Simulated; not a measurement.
# Sn2Pd4Tb2, PBE +U: a self-consistent calculation at fixed positions

Program: an electronic-structure code (development build), plane waves with its own PAW datasets. The cell is strained, with displaced atoms. It was generated, and needn't be a real material.

## Input

Lengths are in Å, energies in eV and positions fractional. Keys for the starting density, mixing and convergence are left out.

```yaml
crystal:
  lattice:
    - [-3.354621, 0.037708, 3.339804]
    - [3.414791, 0.089673, 3.399973]
    - [0.051964, 6.75983, 0.127381]
  atoms:
    - { symbol: Sn, position: [0.013526, 0.046644, 0.962351] }
    - { symbol: Sn, position: [0.508011, 0.53096, 0.48174] }
    - { symbol: Pd, position: [0.07054, 0.524352, 0.225994] }
    - { symbol: Pd, position: [0.408516, 0.072791, 0.722902] }
    - { symbol: Pd, position: [0.054113, 0.506132, 0.755775] }
    - { symbol: Pd, position: [0.46989, 0.959971, 0.318936] }
    - { symbol: Tb, position: [0.954358, 0.959908, 0.552326] }
    - { symbol: Tb, position: [0.544813, 0.48057, 0.002134] }
kpoints:
  mp_grid: { grid: [4, 4, 3], shift: [0.0, 0.5, 0.0] }
magnetization:
  spin_polarized: true
scf:
  occupations: { method: fermi_dirac }
hamiltonian:
  pseudopotentials: { kind: paw }
  xc: pbe
  hubbard:
    projectors: all-electron-ortho-atomic
    sites:
      - { species: Pd, l: d, u_eff: 0.83 }
      - { species: Tb, l: f, u_eff: 6.51 }
basis:
  ecutwfc: 420
```

## Result

- Free energy: -59829.0320 eV per cell, -7478.6290 eV per atom (its zero depends on the PAW datasets)
- Energy extrapolated to zero smearing: -59828.9729 eV per cell
- Valence electrons: 138
- k-points at the start of the run: 24
- Spin: collinear
- Total spin moment of the cell: about 0.1 μB

Electrons near each atom are the smooth valence density's integral over a sphere (radii in Å: Sn 1.40, Pd 1.40, Tb 1.40). The spheres may overlap, only waves up to 11 Å⁻¹ are summed, and the values aren't ionic charges. The spin moments are the program's own, from other spheres that don't overlap.

| Atom | Electrons | Spin moment, μB |
|---|---|---|
| Sn 1 | 12.48 | 0.00 |
| Sn 2 | 12.56 | 0.00 |
| Pd 3 | 17.34 | 0.00 |
| Pd 4 | 17.67 | 0.00 |
| Pd 5 | 17.57 | 0.00 |
| Pd 6 | 17.53 | 0.00 |
| Tb 7 | 17.04 | -5.99 |
| Tb 8 | 16.80 | 6.03 |

Long-wave Fourier components of the smooth valence density, as its integral over the cell times exp(-iG·r), in electrons:

| h k l | d, Å | Re | Im |
|---|---|---|---|
| 0 0 1 | 6.756 | -6.00 | 8.12 |
| 0 1 0 | 4.816 | -2.43 | 0.88 |
| 1 0 0 | 4.733 | 0.38 | -14.4 |
| 0 1 1 | 3.993 | -7.12 | -2.12 |
| 1 0 1 | 3.906 | 6.75 | 9.55 |
| 0 1 -1 | 3.854 | -27.9 | -17.1 |
| 1 0 -1 | 3.848 | 1.05 | -9.23 |
| 1 -1 0 | 3.384 | -1.91 | -4.00 |
| 0 0 2 | 3.378 | -5.99 | 0.75 |
| 1 1 0 | 3.368 | -6.38 | 3.86 |
| 1 1 1 | 3.060 | 3.69 | -4.10 |
| 1 -1 -1 | 3.044 | -6.91 | -11.6 |
| 1 -1 1 | 3.008 | 13.3 | 6.81 |
| 1 1 -1 | 2.970 | 8.45 | -5.52 |

This state isn't known to be the ground state. An open f shell has many self-consistent states, and a run often ends in a higher one.
